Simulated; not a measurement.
# O2H2Na, r2SCAN: a self-consistent calculation at fixed positions

Program: an electronic-structure code (development build), plane waves with its own PAW datasets. The cell is a crystal's, with a point defect. It was generated, and needn't be a real material.

## Input

Lengths are in Å, energies in eV and positions fractional. Keys for the starting density, mixing and convergence are left out.

```yaml
crystal:
  lattice:
    - [3.459011, 0.082913, 0.006582]
    - [0.085391, 3.370247, -0.031856]
    - [1.330212, -0.021249, 5.639641]
  atoms:
    - { symbol: O, position: [0.161654, 0.24465, 0.235948] }
    - { symbol: O, position: [0.834467, 0.764135, 0.761885] }
    - { symbol: H, position: [0.08141, 0.250565, 0.391447] }
    - { symbol: H, position: [0.931919, 0.752823, 0.604439] }
    - { symbol: Na, position: [0.315442, 0.246744, 0.81999] }
kpoints:
  mp_grid: { grid: [5, 5, 3], shift: [0.0, 0.0, 0.0] }
magnetization:
  spin_polarized: false
scf:
  occupations: { method: gaussian, width: 0.127 }
  lower_state_search: "off"
hamiltonian:
  pseudopotentials: { kind: paw }
  xc: r2scan
basis:
  ecutwfc: 500
```

## Result

- Free energy: -2655.4567 eV per cell, -531.0913 eV per atom (its zero depends on the PAW datasets)
- Energy extrapolated to zero smearing: -2655.4335 eV per cell
- Valence electrons: 23
- k-points at the start of the run: 38
- Spin: not polarised

Electrons near each atom are the smooth valence density's integral over a sphere (radii in Å: O 0.95, H 0.66, Na 1.40). The spheres may overlap, only waves up to 11 Å⁻¹ are summed, and the values aren't ionic charges.

| Atom | Electrons |
|---|---|
| O 1 | 5.68 |
| O 2 | 5.82 |
| H 3 | 1.32 |
| H 4 | 1.28 |
| Na 5 | 8.32 |

Long-wave Fourier components of the smooth valence density, as its integral over the cell times exp(-iG·r), in electrons:

| h k l | d, Å | Re | Im |
|---|---|---|---|
| 0 0 1 | 5.636 | 3.23 | 7.22 |
| 0 1 0 | 3.367 | 0.75 | -6.83 |
| 1 0 0 | 3.362 | 3.18 | -6.23 |
| 1 0 1 | 3.236 | -4.17 | -5.21 |
| 0 1 -1 | 2.915 | 3.53 | -3.27 |
| 0 1 1 | 2.866 | -3.28 | -2.49 |
| 0 0 2 | 2.818 | -12.6 | 4.89 |
| 1 0 -1 | 2.631 | 0.63 | -0.19 |
| 1 0 2 | 2.458 | 1.48 | 1.48 |
| 1 1 0 | 2.444 | -12.2 | 2.47 |
| 1 1 1 | 2.381 | -9.27 | -4.03 |
| 1 -1 0 | 2.319 | 12.1 | -2.24 |
| 1 -1 1 | 2.288 | 8.39 | 3.97 |
| 0 1 -2 | 2.182 | -4.58 | 3.47 |

This state isn't known to be the ground state.
